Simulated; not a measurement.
# Pd2Mg2O8P2, a composed functional: a self-consistent calculation at fixed positions

Program: an electronic-structure code (development build), plane waves with its own PAW datasets. The cell is a known structure type with other elements put in, at an estimated volume. It was generated, and needn't be a real material.

## Input

Lengths are in Å, energies in eV and positions fractional. Keys for the starting density, mixing and convergence are left out.

```yaml
crystal:
  lattice:
    - [2.89572732, 4.43097784, 0.0]
    - [2.89572732, -4.43097784, 0.0]
    - [0.0, 0.0, -6.41893155]
  atoms:
    - { symbol: Pd, position: [0.851, 0.149, 0.75] }
    - { symbol: Pd, position: [0.149, 0.851, 0.25] }
    - { symbol: Mg, position: [0.5, 0.5, 0.0] }
    - { symbol: Mg, position: [0.5, 0.5, 0.5] }
    - { symbol: O, position: [0.7335, 0.7717, 0.75] }
    - { symbol: O, position: [0.2665, 0.2283, 0.25] }
    - { symbol: O, position: [0.7717, 0.7335, 0.25] }
    - { symbol: O, position: [0.2283, 0.2665, 0.75] }
    - { symbol: O, position: [0.2584, 0.7416, 0.4686] }
    - { symbol: O, position: [0.7416, 0.2584, 0.9686] }
    - { symbol: O, position: [0.7416, 0.2584, 0.5314] }
    - { symbol: O, position: [0.2584, 0.7416, 0.0314] }
    - { symbol: P, position: [0.1641, 0.8359, 0.75] }
    - { symbol: P, position: [0.8359, 0.1641, 0.25] }
kpoints:
  mp_grid: { grid: [4, 4, 3], shift: [0.0, 0.0, 0.0] }
magnetization:
  spin_polarized: false
scf:
  occupations: { method: fermi_dirac }
  lower_state_search: "off"
hamiltonian:
  pseudopotentials: { kind: paw }
  xc:
    exchange: { pbe: { weight: 1.0, kappa: 1.183, mu: 0.2193 } }
    correlation: lyp
basis:
  ecutwfc: 420
```

## Result

- Free energy: -23857.3870 eV per cell, -1704.0991 eV per atom (its zero depends on the PAW datasets)
- Energy extrapolated to zero smearing: -23857.1757 eV per cell
- Valence electrons: 114
- k-points at the start of the run: 14
- Spin: not polarised

Electrons near each atom are the smooth valence density's integral over a sphere (radii in Å: Pd 1.40, Mg 1.40, O 0.95, P 1.39). The spheres may overlap, only waves up to 11 Å⁻¹ are summed, and the values aren't ionic charges.

| Atom | Electrons |
|---|---|
| Pd 1 | 19.23 |
| Pd 2 | 19.23 |
| Mg 3 | 9.26 |
| Mg 4 | 9.26 |
| O 5 | 5.72 |
| O 6 | 5.72 |
| O 7 | 5.72 |
| O 8 | 5.72 |
| O 9 | 5.82 |
| O 10 | 5.82 |
| O 11 | 5.82 |
| O 12 | 5.82 |
| P 13 | 4.34 |
| P 14 | 4.34 |

Long-wave Fourier components of the smooth valence density, as its integral over the cell times exp(-iG·r), in electrons:

| h k l | d, Å | Re | Im |
|---|---|---|---|
| 0 1 0 | 4.848 | 3.11 | 0.00 |
| 1 0 0 | 4.848 | 3.11 | 0.00 |
| 1 -1 0 | 4.431 | 4.49 | 0.00 |
| 0 1 1 | 3.869 | 21.3 | 0.00 |
| 0 1 -1 | 3.869 | -21.3 | 0.00 |
| 1 0 1 | 3.869 | -21.3 | 0.00 |
| 1 0 -1 | 3.869 | 21.3 | 0.00 |
| 1 -1 1 | 3.647 | -25.2 | 0.00 |
| 1 -1 -1 | 3.647 | 25.2 | 0.00 |
| 0 0 2 | 3.209 | -14.7 | 0.00 |
| 1 1 0 | 2.896 | 38.7 | 0.00 |
| 0 1 2 | 2.676 | -28.2 | 0.00 |
| 0 1 -2 | 2.676 | -28.2 | 0.00 |
| 1 0 2 | 2.676 | -28.2 | 0.00 |

This state isn't known to be the ground state.
